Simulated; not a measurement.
# LaZn, r2SCAN with spin-orbit coupling: a self-consistent calculation at fixed positions

Program: an electronic-structure code (development build), plane waves with its own PAW datasets. The cell is a known structure type with other elements put in, at an estimated volume. It was generated, and needn't be a real material.

## Input

Lengths are in Å, energies in eV and positions fractional. Keys for the starting density, mixing and convergence are left out.

```yaml
crystal:
  lattice:
    - [3.489481, 0.0, 0.0]
    - [0.0, 3.489481, 0.0]
    - [0.0, 0.0, 3.489481]
  atoms:
    - { symbol: La, position: [0.5, 0.5, 0.5] }
    - { symbol: Zn, position: [0.0, 0.0, 0.0] }
kpoints:
  mp_grid: { grid: [5, 5, 5], shift: [0.5, 0.5, 0.5] }
magnetization:
  noncollinear: true
  spin_orbit: true
scf:
  occupations: { method: fermi_dirac, width: 0.0108 }
hamiltonian:
  pseudopotentials: { kind: paw_fr }
  xc: r2scan
basis:
  ecutwfc: 500
```

## Result

- Free energy: -9574.2469 eV per cell, -4787.1235 eV per atom (its zero depends on the PAW datasets)
- Energy extrapolated to zero smearing: -9574.2455 eV per cell
- Valence electrons: 23
- k-points at the start of the run: 10
- Spin: spinor wavefunctions, with every site's spin moment under 0.01 μB

Electrons near each atom are the smooth valence density's integral over a sphere (radii in Å: La 1.40, Zn 1.40). The spheres may overlap, only waves up to 11 Å⁻¹ are summed, and the values aren't ionic charges.

| Atom | Electrons |
|---|---|
| La 1 | 8.34 |
| Zn 2 | 11.45 |

Long-wave Fourier components of the smooth valence density, as its integral over the cell times exp(-iG·r), in electrons:

| h k l | d, Å | Re | Im |
|---|---|---|---|
| 0 0 1 | 3.490 | 4.14 | 0.00 |
| 0 1 0 | 3.490 | 4.14 | 0.00 |
| 1 0 0 | 3.490 | 4.14 | 0.00 |
| 0 1 1 | 2.467 | 10.1 | 0.00 |
| 0 1 -1 | 2.467 | 10.1 | 0.00 |
| 1 0 1 | 2.467 | 10.1 | 0.00 |
| 1 0 -1 | 2.467 | 10.1 | 0.00 |
| 1 1 0 | 2.467 | 10.1 | 0.00 |
| 1 -1 0 | 2.467 | 10.1 | 0.00 |
| 1 1 1 | 2.015 | 4.84 | 0.00 |
| 1 1 -1 | 2.015 | 4.84 | 0.00 |
| 1 -1 1 | 2.015 | 4.84 | 0.00 |
| 1 -1 -1 | 2.015 | 4.84 | 0.00 |
| 0 0 2 | 1.745 | 6.33 | 0.00 |

A later search on this cell and these settings reached a lower state, so the state above isn't the ground state.
